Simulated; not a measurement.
# Te4ZnGa2, a composed functional: a self-consistent calculation at fixed positions

Program: an electronic-structure code (development build), plane waves with its own PAW datasets. The cell is a known structure type with other elements put in, then strained and with its atoms displaced. It was generated, and needn't be a real material.

## Input

Lengths are in Å, energies in eV and positions fractional. Keys for the starting density, mixing and convergence are left out.

```yaml
crystal:
  lattice:
    - [-0.015975, 5.593879, -0.035238]
    - [5.97846, -0.015975, 0.097587]
    - [2.882129, 2.824741, -6.099577]
  atoms:
    - { symbol: Te, position: [0.404258, 0.412951, 0.712725] }
    - { symbol: Te, position: [0.579536, 0.166528, 0.271389] }
    - { symbol: Te, position: [0.887045, 0.868058, 0.751553] }
    - { symbol: Te, position: [0.13045, 0.61369, 0.2629] }
    - { symbol: Zn, position: [0.023464, 0.989705, 0.984775] }
    - { symbol: Ga, position: [0.744152, 0.246648, 0.486334] }
    - { symbol: Ga, position: [0.48521, 0.493541, 0.004504] }
kpoints:
  mp_grid: { grid: [4, 4, 3], shift: [0.5, 0.5, 0.5] }
magnetization:
  spin_polarized: false
scf:
  occupations: { method: fermi_dirac }
  lower_state_search: "off"
hamiltonian:
  pseudopotentials: { kind: paw }
  xc: { exchange: rpbe, correlation: lda }
basis:
  ecutwfc: 420
```

## Result

- Free energy: -39197.7931 eV per cell, -5599.6847 eV per atom (its zero depends on the PAW datasets)
- Energy extrapolated to zero smearing: -39197.7930 eV per cell
- Valence electrons: 102
- k-points at the start of the run: 24
- Spin: not polarised

Electrons near each atom are the smooth valence density's integral over a sphere (radii in Å: Te 1.40, Zn 1.40, Ga 1.40). The spheres may overlap, only waves up to 11 Å⁻¹ are summed, and the values aren't ionic charges.

| Atom | Electrons |
|---|---|
| Te 1 | 14.29 |
| Te 2 | 14.42 |
| Te 3 | 14.26 |
| Te 4 | 14.32 |
| Zn 5 | 11.23 |
| Ga 6 | 12.40 |
| Ga 7 | 12.32 |

Long-wave Fourier components of the smooth valence density, as its integral over the cell times exp(-iG·r), in electrons:

| h k l | d, Å | Re | Im |
|---|---|---|---|
| 0 0 1 | 6.128 | 4.72 | -0.51 |
| 0 1 0 | 5.441 | -6.35 | -11.0 |
| 0 1 1 | 5.304 | -5.27 | 16.5 |
| 1 0 1 | 5.112 | -0.64 | -8.58 |
| 1 0 0 | 5.066 | -4.66 | 6.39 |
| 1 -1 0 | 4.095 | 11.0 | -7.28 |
| 1 1 1 | 4.073 | 9.74 | 0.63 |
| 1 -1 1 | 3.454 | 24.5 | 41.0 |
| 0 1 -1 | 3.425 | 6.60 | 9.58 |
| 1 1 0 | 3.413 | 32.3 | 42.1 |
| 1 1 2 | 3.372 | 24.1 | -37.3 |
| 1 -1 -1 | 3.357 | 31.0 | -41.4 |
| 0 1 2 | 3.323 | 3.22 | -3.48 |
| 1 0 2 | 3.318 | -3.93 | 13.1 |

This state isn't known to be the ground state.
